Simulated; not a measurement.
# H2Cs, PBE: a self-consistent calculation at fixed positions

Program: an electronic-structure code (development build), plane waves with its own PAW datasets. The cell is a known structure type with other elements put in, at an estimated volume. It was generated, and needn't be a real material.

## Input

Lengths are in Å, energies in eV and positions fractional. Keys for the starting density, mixing and convergence are left out.

```yaml
crystal:
  lattice:
    - [-2.103849, 2.103849, 2.637978]
    - [2.103849, -2.103849, 2.637978]
    - [2.103849, 2.103849, -2.637978]
  atoms:
    - { symbol: H, position: [0.75, 0.25, 0.5] }
    - { symbol: H, position: [0.25, 0.75, 0.5] }
    - { symbol: Cs, position: [0.0, 0.0, 0.0] }
kpoints:
  mp_grid: { grid: [6, 6, 6], shift: [0.0, 0.0, 0.0] }
magnetization:
  spin_polarized: false
scf:
  occupations: { method: fermi_dirac }
  lower_state_search: "off"
hamiltonian:
  pseudopotentials: { kind: paw }
  xc: pbe
basis:
  ecutwfc: 420
```

## Result

- Free energy: -5699.7103 eV per cell, -1899.9034 eV per atom (its zero depends on the PAW datasets)
- Energy extrapolated to zero smearing: -5699.6861 eV per cell
- Valence electrons: 11
- k-points at the start of the run: 30
- Spin: not polarised

Electrons near each atom are the smooth valence density's integral over a sphere (radii in Å: H 0.66, Cs 1.40). The spheres may overlap, only waves up to 11 Å⁻¹ are summed, and the values aren't ionic charges.

| Atom | Electrons |
|---|---|
| H 1 | 0.61 |
| H 2 | 0.61 |
| Cs 3 | 6.74 |

Long-wave Fourier components of the smooth valence density, as its integral over the cell times exp(-iG·r), in electrons:

| h k l | d, Å | Re | Im |
|---|---|---|---|
| 0 1 0 | 3.290 | 3.58 | 0.00 |
| 0 1 -1 | 3.290 | 3.58 | 0.00 |
| 1 0 0 | 3.290 | 3.58 | 0.00 |
| 1 0 -1 | 3.290 | 3.58 | 0.00 |
| 0 0 1 | 2.975 | 1.35 | 0.00 |
| 1 -1 0 | 2.975 | 1.35 | 0.00 |
| 1 1 -1 | 2.638 | 0.77 | 0.00 |
| 1 -1 1 | 2.104 | 1.85 | 0.00 |
| 1 -1 -1 | 2.104 | 1.85 | 0.00 |
| 0 2 -1 | 1.974 | 1.42 | 0.00 |
| 1 1 0 | 1.974 | 1.42 | 0.00 |
| 1 1 -2 | 1.974 | 1.42 | 0.00 |
| 2 0 -1 | 1.974 | 1.42 | 0.00 |
| 0 1 1 | 1.772 | 0.10 | 0.00 |

This state isn't known to be the ground state.
